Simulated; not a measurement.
# ZnOSe2ErLu, r2SCAN: a self-consistent calculation at fixed positions

Program: an electronic-structure code (development build), plane waves with its own PAW datasets. The cell is a stack of two films. It was generated, and needn't be a real material.

## Input

Lengths are in Å, energies in eV and positions fractional. Keys for the starting density, mixing and convergence are left out.

```yaml
crystal:
  lattice:
    - [3.695752, -0.05677, 0.000874]
    - [1.79871, 2.927739, 0.042625]
    - [0.00296, 0.165079, 12.716237]
  atoms:
    - { symbol: Zn, position: [0.047889, 0.053038, 0.108981], spin: 0.0 }
    - { symbol: O, position: [0.372816, 0.34905, 0.04269], spin: 0.0 }
    - { symbol: Se, position: [0.647779, 0.723653, 0.86181], spin: 0.0 }
    - { symbol: Se, position: [0.302436, 0.370747, 0.549668], spin: 0.0 }
    - { symbol: Er, position: [0.041025, 0.991612, 0.708229], spin: 3.0 }
    - { symbol: Lu, position: [0.647272, 0.720428, 0.294694], spin: 0.0 }
kpoints:
  mp_grid: { grid: [6, 6, 2], shift: [0.5, 0.5, 0.0] }
magnetization:
  spin_polarized: true
scf:
  occupations: { method: fermi_dirac, width: 0.0215 }
hamiltonian:
  pseudopotentials: { kind: paw }
  xc: r2scan
basis:
  ecutwfc: 500
```

## Result

- Free energy: -41695.6366 eV per cell, -6949.2728 eV per atom (its zero depends on the PAW datasets)
- Energy extrapolated to zero smearing: -41695.6334 eV per cell
- Valence electrons: 97
- k-points at the start of the run: 36
- Spin: collinear
- Total spin moment of the cell: about 2.3 μB

Electrons near each atom are the smooth valence density's integral over a sphere (radii in Å: Zn 1.40, O 0.95, Se 1.40, Er 1.40, Lu 1.40). The spheres may overlap, only waves up to 11 Å⁻¹ are summed, and the values aren't ionic charges. The spin moments are the program's own, from other spheres that don't overlap.

| Atom | Electrons | Spin moment, μB |
|---|---|---|
| Zn 1 | 11.05 | -0.01 |
| O 2 | 5.44 | -0.17 |
| Se 3 | 14.92 | -0.07 |
| Se 4 | 15.02 | -0.04 |
| Er 5 | 19.89 | 2.93 |
| Lu 6 | 22.67 | -0.15 |

Long-wave Fourier components of the smooth valence density, as its integral over the cell times exp(-iG·r), in electrons:

| h k l | d, Å | Re | Im |
|---|---|---|---|
| 0 0 1 | 12.713 | -2.22 | 5.02 |
| 0 0 2 | 6.356 | -19.4 | -5.61 |
| 0 0 3 | 4.237 | 7.19 | 6.21 |
| 1 0 0 | 3.178 | -1.45 | 2.59 |
| 0 0 4 | 3.178 | 2.46 | -25.1 |
| 1 0 -1 | 3.094 | -9.27 | -5.37 |
| 1 1 0 | 3.088 | -4.01 | -14.5 |
| 1 0 1 | 3.074 | 12.4 | 20.8 |
| 1 1 1 | 3.011 | -4.23 | 3.52 |
| 1 1 -1 | 2.991 | 12.1 | -22.7 |
| 0 1 0 | 2.954 | 7.28 | 13.8 |
| 0 1 1 | 2.895 | 13.3 | 12.5 |
| 0 1 -1 | 2.860 | -0.02 | -4.66 |
| 1 0 -2 | 2.858 | 21.0 | 1.62 |

This state isn't known to be the ground state. An open f shell has many self-consistent states, and a run often ends in a higher one.
